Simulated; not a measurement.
# Br3PbCs, revPBE: a self-consistent calculation at fixed positions

Program: an electronic-structure code (development build), plane waves with its own PAW datasets. The cell matches entry 1533063 of the Crystallography Open Database, at 0.983 times its volume per atom.

## Input

Lengths are in Å, energies in eV and positions fractional. Keys for the starting density, mixing and convergence are left out.

```yaml
crystal:
  lattice:
    - [5.836327, 0.0, 0.0]
    - [0.0, 5.836327, 0.0]
    - [0.0, 0.0, 5.836327]
  atoms:
    - { symbol: Br, position: [0.0, 0.5, 0.5] }
    - { symbol: Br, position: [0.5, 0.0, 0.5] }
    - { symbol: Br, position: [0.5, 0.5, 0.0] }
    - { symbol: Pb, position: [0.5, 0.5, 0.5] }
    - { symbol: Cs, position: [0.0, 0.0, 0.0] }
kpoints:
  mp_grid: { grid: [3, 3, 3], shift: [0.5, 0.5, 0.5] }
magnetization:
  spin_polarized: false
scf:
  occupations: { method: fermi_dirac }
  lower_state_search: "off"
hamiltonian:
  pseudopotentials: { kind: paw }
  xc: revpbe
basis:
  ecutwfc: 420
```

## Result

- Free energy: -25964.2659 eV per cell, -5192.8532 eV per atom (its zero depends on the PAW datasets)
- Energy extrapolated to zero smearing: -25964.2658 eV per cell
- Valence electrons: 44
- k-points at the start of the run: 4
- Spin: not polarised

Electrons near each atom are the smooth valence density's integral over a sphere (radii in Å: Br 1.40, Pb 1.40, Cs 1.40). The spheres may overlap, only waves up to 11 Å⁻¹ are summed, and the values aren't ionic charges.

| Atom | Electrons |
|---|---|
| Br 1 | 6.11 |
| Br 2 | 6.11 |
| Br 3 | 6.11 |
| Pb 4 | 11.87 |
| Cs 5 | 6.68 |

Long-wave Fourier components of the smooth valence density, as its integral over the cell times exp(-iG·r), in electrons:

| h k l | d, Å | Re | Im |
|---|---|---|---|
| 0 0 1 | 5.836 | -10.6 | 0.00 |
| 0 1 0 | 5.836 | -10.6 | 0.00 |
| 1 0 0 | 5.836 | -10.6 | 0.00 |
| 0 1 1 | 4.127 | 9.90 | 0.00 |
| 0 1 -1 | 4.127 | 9.90 | 0.00 |
| 1 0 1 | 4.127 | 9.90 | 0.00 |
| 1 0 -1 | 4.127 | 9.90 | 0.00 |
| 1 1 0 | 4.127 | 9.90 | 0.00 |
| 1 -1 0 | 4.127 | 9.90 | 0.00 |
| 1 1 1 | 3.370 | 5.94 | 0.00 |
| 1 1 -1 | 3.370 | 5.94 | 0.00 |
| 1 -1 1 | 3.370 | 5.94 | 0.00 |
| 1 -1 -1 | 3.370 | 5.94 | 0.00 |
| 0 0 2 | 2.918 | 18.3 | 0.00 |

This state isn't known to be the ground state.
